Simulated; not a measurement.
# I6Rb2Pt, PBE: a self-consistent calculation at fixed positions

Program: an electronic-structure code (development build), plane waves with its own PAW datasets. The cell is a known structure type with other elements put in, at an estimated volume. It was generated, and needn't be a real material.

## Input

Lengths are in Å, energies in eV and positions fractional. Keys for the starting density, mixing and convergence are left out.

```yaml
crystal:
  lattice:
    - [0.0, 5.665065, 5.665065]
    - [5.665065, 0.0, 5.665065]
    - [5.665065, 5.665065, 0.0]
  atoms:
    - { symbol: I, position: [0.7647, 0.2353, 0.2353] }
    - { symbol: I, position: [0.2353, 0.7647, 0.2353] }
    - { symbol: I, position: [0.2353, 0.7647, 0.7647] }
    - { symbol: I, position: [0.7647, 0.2353, 0.7647] }
    - { symbol: I, position: [0.2353, 0.2353, 0.7647] }
    - { symbol: I, position: [0.7647, 0.7647, 0.2353] }
    - { symbol: Rb, position: [0.25, 0.25, 0.25] }
    - { symbol: Rb, position: [0.75, 0.75, 0.75] }
    - { symbol: Pt, position: [0.0, 0.0, 0.0] }
kpoints:
  mp_grid: { grid: [3, 3, 3], shift: [0.0, 0.0, 0.0] }
magnetization:
  spin_polarized: false
scf:
  occupations: { method: gaussian, width: 0.1945 }
  lower_state_search: "off"
hamiltonian:
  pseudopotentials: { kind: paw }
  xc: pbe
basis:
  ecutwfc: 420
```

## Result

- Free energy: -64142.1556 eV per cell, -7126.9062 eV per atom (its zero depends on the PAW datasets)
- Energy extrapolated to zero smearing: -64142.1552 eV per cell
- Valence electrons: 138
- k-points at the start of the run: 4
- Spin: not polarised

Electrons near each atom are the smooth valence density's integral over a sphere (radii in Å: I 1.40, Rb 1.40, Pt 1.40). The spheres may overlap, only waves up to 11 Å⁻¹ are summed, and the values aren't ionic charges.

| Atom | Electrons |
|---|---|
| I 1 | 15.11 |
| I 2 | 15.11 |
| I 3 | 15.11 |
| I 4 | 15.11 |
| I 5 | 15.11 |
| I 6 | 15.11 |
| Rb 7 | 7.44 |
| Rb 8 | 7.44 |
| Pt 9 | 17.01 |

Long-wave Fourier components of the smooth valence density, as its integral over the cell times exp(-iG·r), in electrons:

| h k l | d, Å | Re | Im |
|---|---|---|---|
| 0 0 1 | 6.542 | 24.3 | 0.00 |
| 0 1 0 | 6.542 | 24.3 | 0.00 |
| 1 0 0 | 6.542 | 24.3 | 0.00 |
| 1 1 1 | 6.542 | 24.3 | 0.00 |
| 0 1 1 | 5.665 | 30.8 | 0.00 |
| 1 0 1 | 5.665 | 30.8 | 0.00 |
| 1 1 0 | 5.665 | 30.8 | 0.00 |
| 0 1 -1 | 4.006 | 0.14 | 0.00 |
| 1 0 -1 | 4.006 | 0.14 | 0.00 |
| 1 1 2 | 4.006 | 0.14 | 0.00 |
| 1 2 1 | 4.006 | 0.14 | 0.00 |
| 1 -1 0 | 4.006 | 0.14 | 0.00 |
| 2 1 1 | 4.006 | 0.14 | 0.00 |
| 0 1 2 | 3.416 | 10.0 | 0.00 |

This state isn't known to be the ground state.
